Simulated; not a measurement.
# KSb3Sc, HSE06: a self-consistent calculation at fixed positions

Program: an electronic-structure code (development build), plane waves with its own PAW datasets. The cell is a known structure type with other elements put in, at an estimated volume. It was generated, and needn't be a real material.

## Input

Lengths are in Å, energies in eV and positions fractional. Keys for the starting density, mixing and convergence are left out.

```yaml
crystal:
  lattice:
    - [4.926542, 0.0, 0.0]
    - [0.0, 4.926542, 0.0]
    - [0.0, 0.0, 4.926542]
  atoms:
    - { symbol: K, position: [0.5, 0.5, 0.5] }
    - { symbol: Sb, position: [0.5, 0.0, 0.0] }
    - { symbol: Sb, position: [0.0, 0.5, 0.0] }
    - { symbol: Sb, position: [0.0, 0.0, 0.5] }
    - { symbol: Sc, position: [0.0, 0.0, 0.0] }
kpoints:
  mp_grid: { grid: [2, 2, 2], shift: [0, 0, 0] }
magnetization:
  spin_polarized: false
scf:
  occupations: { method: cold, width: 0.0135 }
hamiltonian:
  pseudopotentials: { kind: paw }
  xc: hse06
basis:
  ecutwfc: 420
```

## Result

The hybrid ran on the mesh above. Its free energy and density were then corrected to a 4×4×4 mesh, by adding the change that a PBE run showed between the two meshes.

- Free energy: -23138.6832 eV per cell, -4627.7366 eV per atom (its zero depends on the PAW datasets)
- Valence electrons: 65
- k-points at the start of the run: 4
- Spin: not polarised

Electrons near each atom are the smooth valence density's integral over a sphere (radii in Å: K 1.40, Sb 1.40, Sc 1.40). The spheres may overlap, only waves up to 11 Å⁻¹ are summed, and the values aren't ionic charges.

| Atom | Electrons |
|---|---|
| K 1 | 7.90 |
| Sb 2 | 13.29 |
| Sb 3 | 13.29 |
| Sb 4 | 13.29 |
| Sc 5 | 10.74 |

Long-wave Fourier components of the smooth valence density, as its integral over the cell times exp(-iG·r), in electrons:

| h k l | d, Å | Re | Im |
|---|---|---|---|
| 0 0 1 | 4.926 | 13.9 | 0.00 |
| 0 1 0 | 4.926 | 13.9 | 0.00 |
| 1 0 0 | 4.926 | 13.9 | 0.00 |
| 0 1 1 | 3.484 | 3.00 | 0.00 |
| 0 1 -1 | 3.484 | 3.00 | 0.00 |
| 1 0 1 | 3.484 | 3.00 | 0.00 |
| 1 0 -1 | 3.484 | 3.00 | 0.00 |
| 1 1 0 | 3.484 | 3.00 | 0.00 |
| 1 -1 0 | 3.484 | 3.00 | 0.00 |
| 1 1 1 | 2.844 | -24.0 | 0.00 |
| 1 1 -1 | 2.844 | -24.0 | 0.00 |
| 1 -1 1 | 2.844 | -24.0 | 0.00 |
| 1 -1 -1 | 2.844 | -24.0 | 0.00 |
| 0 0 2 | 2.463 | 31.4 | 0.00 |

This state isn't known to be the ground state.
